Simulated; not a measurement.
# V2Al2B2, PBE: a self-consistent calculation at fixed positions

Program: an electronic-structure code (development build), plane waves with its own PAW datasets. The cell is a known structure type with other elements put in, then strained and with its atoms displaced. It was generated, and needn't be a real material.

## Input

Lengths are in Å, energies in eV and positions fractional. Keys for the starting density, mixing and convergence are left out.

```yaml
crystal:
  lattice:
    - [3.131812, 0.037977, -0.0214]
    - [1.483431, -6.583006, -0.002105]
    - [0.020735, 0.003835, -3.152414]
  atoms:
    - { symbol: V, position: [0.931689, 0.181668, 0.7232] }
    - { symbol: V, position: [0.07264, 0.817425, 0.254479] }
    - { symbol: Al, position: [0.312748, 0.396886, 0.274741] }
    - { symbol: Al, position: [0.712426, 0.57319, 0.731522] }
    - { symbol: B, position: [0.468259, 0.078173, 0.253826] }
    - { symbol: B, position: [0.558382, 0.918995, 0.748432] }
kpoints:
  mp_grid: { grid: [6, 3, 6], shift: [0.0, 0.5, 0.5] }
magnetization:
  spin_polarized: false
scf:
  occupations: { method: fermi_dirac, width: 0.0332 }
  lower_state_search: "off"
hamiltonian:
  pseudopotentials: { kind: paw }
  xc: pbe
basis:
  ecutwfc: 420
```

## Result

- Free energy: -7213.8649 eV per cell, -1202.3108 eV per atom (its zero depends on the PAW datasets)
- Energy extrapolated to zero smearing: -7213.8591 eV per cell
- Valence electrons: 38
- k-points at the start of the run: 54
- Spin: not polarised

Electrons near each atom are the smooth valence density's integral over a sphere (radii in Å: V 1.40, Al 1.40, B 1.15). The spheres may overlap, only waves up to 11 Å⁻¹ are summed, and the values aren't ionic charges.

| Atom | Electrons |
|---|---|
| V 1 | 12.67 |
| V 2 | 12.53 |
| Al 3 | 2.82 |
| Al 4 | 2.66 |
| B 5 | 3.16 |
| B 6 | 3.09 |

Long-wave Fourier components of the smooth valence density, as its integral over the cell times exp(-iG·r), in electrons:

| h k l | d, Å | Re | Im |
|---|---|---|---|
| 0 1 0 | 6.601 | 10.5 | -0.29 |
| 0 2 0 | 3.300 | -9.37 | 0.11 |
| 0 0 1 | 3.152 | -2.02 | -0.12 |
| 1 0 0 | 3.063 | 12.3 | 0.06 |
| 1 1 0 | 3.030 | 9.86 | 0.07 |
| 0 1 -1 | 2.847 | -13.4 | 1.13 |
| 0 1 1 | 2.842 | 12.2 | 1.00 |
| 1 -1 0 | 2.581 | -1.39 | 0.09 |
| 1 2 0 | 2.522 | -5.23 | 0.17 |
| 0 2 -1 | 2.282 | -7.59 | 0.60 |
| 0 2 1 | 2.277 | 9.19 | 0.79 |
| 1 0 1 | 2.212 | -6.91 | -0.30 |
| 0 3 0 | 2.200 | -11.9 | -0.10 |
| 1 1 1 | 2.198 | 7.42 | 0.43 |

This state isn't known to be the ground state.
